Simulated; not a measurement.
# As2K2H4O8, r2SCAN: a self-consistent calculation at fixed positions

Program: an electronic-structure code (development build), plane waves with its own PAW datasets. The cell is a known structure type with other elements put in, at an estimated volume. It was generated, and needn't be a real material.

## Input

Lengths are in Å, energies in eV and positions fractional. Keys for the starting density, mixing and convergence are left out.

```yaml
crystal:
  lattice:
    - [0.0, 5.317219, 3.768937]
    - [0.0, -5.317219, 3.768937]
    - [5.515004, 0.0, -3.768937]
  atoms:
    - { symbol: As, position: [0.0, 0.0, 0.0] }
    - { symbol: As, position: [0.75, 0.25, 0.5] }
    - { symbol: K, position: [0.4877, 0.4877, 0.0] }
    - { symbol: K, position: [0.2377, 0.7377, 0.5] }
    - { symbol: H, position: [0.0057, 0.6463, 0.9194] }
    - { symbol: H, position: [0.7269, 0.0863, 0.0806] }
    - { symbol: H, position: [0.8363, 0.9769, 0.5806] }
    - { symbol: H, position: [0.3963, 0.2557, 0.4194] }
    - { symbol: O, position: [0.2167, 0.2729, 0.2388] }
    - { symbol: O, position: [0.0341, 0.9779, 0.7612] }
    - { symbol: O, position: [0.7279, 0.2841, 0.2612] }
    - { symbol: O, position: [0.0229, 0.4667, 0.7388] }
    - { symbol: O, position: [0.0244, 0.7852, 0.0554] }
    - { symbol: O, position: [0.7298, 0.969, 0.9446] }
    - { symbol: O, position: [0.719, 0.9798, 0.4446] }
    - { symbol: O, position: [0.5352, 0.2744, 0.5554] }
kpoints:
  mp_grid: { grid: [4, 4, 3], shift: [0.5, 0.5, 0.5] }
magnetization:
  spin_polarized: false
scf:
  occupations: { method: fermi_dirac }
  lower_state_search: "off"
hamiltonian:
  pseudopotentials: { kind: paw }
  xc: r2scan
basis:
  ecutwfc: 500
```

## Result

- Free energy: -17427.5401 eV per cell, -1089.2213 eV per atom (its zero depends on the PAW datasets)
- Energy extrapolated to zero smearing: -17427.5401 eV per cell
- Valence electrons: 100
- k-points at the start of the run: 16
- Spin: not polarised

Electrons near each atom are the smooth valence density's integral over a sphere (radii in Å: As 1.40, K 1.40, H 0.66, O 0.95). The spheres may overlap, only waves up to 11 Å⁻¹ are summed, and the values aren't ionic charges.

| Atom | Electrons |
|---|---|
| As 1 | 17.87 |
| As 2 | 17.87 |
| K 3 | 7.79 |
| K 4 | 7.79 |
| H 5 | 1.04 |
| H 6 | 1.04 |
| H 7 | 1.04 |
| H 8 | 1.04 |
| O 9 | 5.86 |
| O 10 | 5.86 |
| O 11 | 5.86 |
| O 12 | 5.86 |
| O 13 | 6.10 |
| O 14 | 6.10 |
| O 15 | 6.10 |
| O 16 | 6.10 |

Long-wave Fourier components of the smooth valence density, as its integral over the cell times exp(-iG·r), in electrons:

| h k l | d, Å | Re | Im |
|---|---|---|---|
| 0 1 0 | 5.371 | 15.2 | -16.3 |
| 0 1 -1 | 5.371 | 16.3 | 15.2 |
| 1 0 0 | 5.371 | 16.3 | 15.2 |
| 1 0 -1 | 5.371 | 15.2 | -16.3 |
| 1 -1 1 | 3.828 | 35.7 | 0.00 |
| 1 -1 -1 | 3.828 | 35.7 | 0.00 |
| 0 1 1 | 3.156 | 0.61 | 15.0 |
| 0 1 -2 | 3.156 | 15.0 | -0.61 |
| 1 0 1 | 3.156 | 15.0 | -0.61 |
| 1 0 -2 | 3.156 | 0.61 | 15.0 |
| 1 1 0 | 3.112 | 30.3 | 19.5 |
| 1 1 -2 | 3.112 | 30.3 | 19.5 |
| 1 -2 0 | 3.080 | 15.2 | 0.67 |
| 1 -2 1 | 3.080 | -0.68 | 15.2 |

This state isn't known to be the ground state.
